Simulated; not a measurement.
# B4Ir4Eu2, PBE: a self-consistent calculation at fixed positions

Program: an electronic-structure code (development build), plane waves with its own PAW datasets. The cell is disordered. It was generated, and needn't be a real material.

## Input

Lengths are in Å, energies in eV and positions fractional. Keys for the starting density, mixing and convergence are left out.

```yaml
crystal:
  lattice:
    - [5.26288, -0.775162, 0.353387]
    - [0.450441, 5.12432, -1.326936]
    - [-0.045189, -0.127109, 5.620772]
  atoms:
    - { symbol: B, position: [0.7563, 0.847188, 0.349941] }
    - { symbol: B, position: [0.944918, 0.56091, 0.326582] }
    - { symbol: B, position: [0.249611, 0.745268, 0.735979] }
    - { symbol: B, position: [0.190111, 0.471268, 0.883797] }
    - { symbol: Ir, position: [0.383855, 0.739102, 0.195546] }
    - { symbol: Ir, position: [0.652898, 0.836523, 0.806271] }
    - { symbol: Ir, position: [0.579901, 0.31527, 0.18555] }
    - { symbol: Ir, position: [0.289019, 0.093264, 0.591803] }
    - { symbol: Eu, position: [0.070347, 0.106369, 0.089292] }
    - { symbol: Eu, position: [0.800893, 0.304838, 0.638491] }
kpoints:
  mp_grid: { grid: [4, 4, 4], shift: [0.5, 0.0, 0.0] }
magnetization:
  spin_polarized: false
scf:
  occupations: { method: fermi_dirac }
  lower_state_search: "off"
hamiltonian:
  pseudopotentials: { kind: paw }
  xc: pbe
basis:
  ecutwfc: 420
```

## Result

- Free energy: -65880.8148 eV per cell, -6588.0815 eV per atom (its zero depends on the PAW datasets)
- Energy extrapolated to zero smearing: -65880.1176 eV per cell
- Valence electrons: 114
- k-points at the start of the run: 32
- Spin: not polarised

Electrons near each atom are the smooth valence density's integral over a sphere (radii in Å: B 1.15, Ir 1.40, Eu 1.40). The spheres may overlap, only waves up to 11 Å⁻¹ are summed, and the values aren't ionic charges.

| Atom | Electrons |
|---|---|
| B 1 | 2.67 |
| B 2 | 2.59 |
| B 3 | 2.70 |
| B 4 | 2.80 |
| Ir 5 | 16.13 |
| Ir 6 | 15.91 |
| Ir 7 | 15.90 |
| Ir 8 | 16.04 |
| Eu 9 | 15.07 |
| Eu 10 | 15.04 |

Long-wave Fourier components of the smooth valence density, as its integral over the cell times exp(-iG·r), in electrons:

| h k l | d, Å | Re | Im |
|---|---|---|---|
| 0 0 1 | 5.405 | 5.24 | -2.21 |
| 1 0 0 | 5.312 | -14.6 | 1.09 |
| 0 1 0 | 5.103 | 15.3 | -11.3 |
| 0 1 -1 | 4.338 | 0.78 | 0.08 |
| 1 0 1 | 3.874 | -12.2 | 5.23 |
| 1 -1 0 | 3.793 | -1.83 | 1.14 |
| 1 0 -1 | 3.709 | 10.0 | -6.97 |
| 1 1 0 | 3.577 | 8.68 | -23.7 |
| 1 -1 1 | 3.509 | 5.62 | 12.6 |
| 0 1 1 | 3.295 | 0.50 | 14.8 |
| 1 1 -1 | 3.229 | 4.63 | 24.7 |
| 1 -1 -1 | 2.814 | 14.0 | 13.3 |
| 1 1 1 | 2.786 | 9.79 | -17.4 |
| 0 1 -2 | 2.708 | 29.5 | -6.17 |

This state isn't known to be the ground state.
